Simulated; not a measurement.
# V2P2Na2O10, a composed functional: a self-consistent calculation at fixed positions

Program: an electronic-structure code (development build), plane waves with its own PAW datasets. The cell is a slab in vacuum. It was generated, and needn't be a real material.

## Input

Lengths are in Å, energies in eV and positions fractional. Keys for the starting density, mixing and convergence are left out.

```yaml
crystal:
  lattice:
    - [7.406405, 0.0, 0.0]
    - [0.004347, -8.587993, 0.0]
    - [0.0, 0.0, 22.00571477]
  atoms:
    - { symbol: V, position: [0.923333, 0.250976, 0.43088485] }
    - { symbol: V, position: [0.652616, 0.769462, 0.56779551] }
    - { symbol: P, position: [0.940996, 0.441668, 0.56726081] }
    - { symbol: P, position: [0.645557, 0.935396, 0.43176271] }
    - { symbol: Na, position: [0.402459, 0.421949, 0.56455959] }
    - { symbol: Na, position: [0.182276, 0.917873, 0.43174152] }
    - { symbol: O, position: [0.637906, 0.182225, 0.43337334] }
    - { symbol: O, position: [0.945308, 0.688378, 0.5659428] }
    - { symbol: O, position: [0.981884, 0.038615, 0.45754986] }
    - { symbol: O, position: [0.602369, 0.538985, 0.54215018] }
    - { symbol: O, position: [0.866945, 0.332558, 0.51731995] }
    - { symbol: O, position: [0.72614, 0.831715, 0.48208748] }
    - { symbol: O, position: [0.807032, 0.464946, 0.40141021] }
    - { symbol: O, position: [0.777392, 0.96573, 0.59481917] }
    - { symbol: O, position: [0.507642, 0.182995, 0.6137367] }
    - { symbol: O, position: [0.080221, 0.685612, 0.3862633] }
kpoints:
  mp_grid: { grid: [3, 2, 1], shift: [0.5, 0.0, 0.0] }
magnetization:
  spin_polarized: false
scf:
  occupations: { method: gaussian, width: 0.0455 }
  lower_state_search: "off"
hamiltonian:
  pseudopotentials: { kind: paw }
  xc: { exchange: r2scan, correlation: pbesol }
efield:
  axis: 3
  dipole_correction: true
  amplitude: -0.193
basis:
  ecutwfc: 500
```

## Result

- Free energy: -16014.2371 eV per cell, -1000.8898 eV per atom (its zero depends on the PAW datasets)
- Energy extrapolated to zero smearing: -16014.2114 eV per cell
- Valence electrons: 114
- k-points at the start of the run: 4
- Spin: not polarised

Electrons near each atom are the smooth valence density's integral over a sphere (radii in Å: V 1.40, P 1.39, Na 1.40, O 0.95). The spheres may overlap, only waves up to 11 Å⁻¹ are summed, and the values aren't ionic charges.

| Atom | Electrons |
|---|---|
| V 1 | 11.84 |
| V 2 | 11.81 |
| P 3 | 5.16 |
| P 4 | 5.18 |
| Na 5 | 8.63 |
| Na 6 | 8.57 |
| O 7 | 5.40 |
| O 8 | 5.39 |
| O 9 | 5.56 |
| O 10 | 5.53 |
| O 11 | 5.79 |
| O 12 | 5.80 |
| O 13 | 5.30 |
| O 14 | 5.34 |
| O 15 | 5.23 |
| O 16 | 5.22 |

Long-wave Fourier components of the smooth valence density, as its integral over the cell times exp(-iG·r), in electrons:

| h k l | d, Å | Re | Im |
|---|---|---|---|
| 0 0 1 | 22.006 | -102 | -0.39 |
| 0 0 2 | 11.003 | 68.9 | 0.50 |
| 0 1 0 | 8.588 | 1.41 | 0.37 |
| 0 1 1 | 8.000 | -4.58 | -4.25 |
| 0 1 -1 | 8.000 | 2.07 | 3.52 |
| 1 0 0 | 7.406 | 9.85 | 36.9 |
| 0 0 3 | 7.335 | -27.4 | -0.18 |
| 1 0 1 | 7.019 | -12.8 | -48.4 |
| 1 0 -1 | 7.019 | -5.15 | -19.0 |
| 0 1 2 | 6.770 | 8.59 | 9.84 |
| 0 1 -2 | 6.770 | -6.97 | -9.19 |
| 1 0 2 | 6.144 | 12.9 | 49.4 |
| 1 0 -2 | 6.144 | 0.24 | 0.78 |
| 1 1 0 | 5.610 | 2.04 | -0.69 |

This state isn't known to be the ground state.
